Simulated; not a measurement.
# BSi2Ni6, PBE: a self-consistent calculation at fixed positions

Program: an electronic-structure code (development build), plane waves with its own PAW datasets. The cell is strained, with displaced atoms. It was generated, and needn't be a real material.

## Input

Lengths are in Å, energies in eV and positions fractional. Keys for the starting density, mixing and convergence are left out.

```yaml
crystal:
  lattice:
    - [6.015111, -0.023373, 0.036796]
    - [-3.027797, 5.335328, -0.09381]
    - [0.017449, -0.041292, 2.919369]
  atoms:
    - { symbol: B, position: [0.011296, 0.010373, 0.514051] }
    - { symbol: Si, position: [0.340221, 0.673719, 0.99535] }
    - { symbol: Si, position: [0.683698, 0.353989, 0.011876] }
    - { symbol: Ni, position: [0.609055, 0.007116, 0.500043], spin: 2.0 }
    - { symbol: Ni, position: [0.397123, 0.401248, 0.488825], spin: 2.0 }
    - { symbol: Ni, position: [0.996268, 0.609048, 0.51431], spin: 2.0 }
    - { symbol: Ni, position: [0.23073, 0.996144, 0.016492], spin: 2.0 }
    - { symbol: Ni, position: [0.756667, 0.758348, 0.010715], spin: 2.0 }
    - { symbol: Ni, position: [0.998217, 0.242108, 0.990511], spin: 2.0 }
kpoints:
  mp_grid: { grid: [4, 4, 6], shift: [0.5, 0.0, 0.5] }
magnetization:
  spin_polarized: true
scf:
  occupations: { method: fermi_dirac, width: 0.0173 }
hamiltonian:
  pseudopotentials: { kind: paw }
  xc: pbe
basis:
  ecutwfc: 420
```

## Result

- Free energy: -36469.9234 eV per cell, -4052.2137 eV per atom (its zero depends on the PAW datasets)
- Energy extrapolated to zero smearing: -36469.9217 eV per cell
- Valence electrons: 119
- k-points at the start of the run: 48
- Spin: collinear, with every site's spin moment under 0.01 μB

Electrons near each atom are the smooth valence density's integral over a sphere (radii in Å: B 1.15, Si 1.40, Ni 1.38). The spheres may overlap, only waves up to 11 Å⁻¹ are summed, and the values aren't ionic charges.

| Atom | Electrons |
|---|---|
| B 1 | 3.12 |
| Si 2 | 3.95 |
| Si 3 | 4.01 |
| Ni 4 | 18.03 |
| Ni 5 | 18.09 |
| Ni 6 | 18.19 |
| Ni 7 | 18.28 |
| Ni 8 | 18.30 |
| Ni 9 | 18.30 |

Long-wave Fourier components of the smooth valence density, as its integral over the cell times exp(-iG·r), in electrons:

| h k l | d, Å | Re | Im |
|---|---|---|---|
| 0 1 0 | 5.322 | 7.84 | 0.60 |
| 1 -1 0 | 5.253 | 9.08 | -0.25 |
| 1 0 0 | 5.220 | 9.42 | 1.20 |
| 1 -2 0 | 3.066 | -28.6 | 3.03 |
| 1 1 0 | 3.046 | -24.2 | 4.09 |
| 2 -1 0 | 3.007 | -26.5 | -6.81 |
| 0 0 1 | 2.918 | 0.62 | -1.16 |
| 0 2 0 | 2.661 | 7.31 | -0.92 |
| 2 -2 0 | 2.627 | 6.22 | -0.20 |
| 2 0 0 | 2.610 | 6.74 | -1.38 |
| 0 1 -1 | 2.590 | 19.1 | 1.71 |
| 1 -1 1 | 2.578 | 18.3 | -2.04 |
| 1 0 -1 | 2.551 | 21.0 | -2.80 |
| 1 0 1 | 2.543 | 19.1 | 2.18 |

This state isn't known to be the ground state.
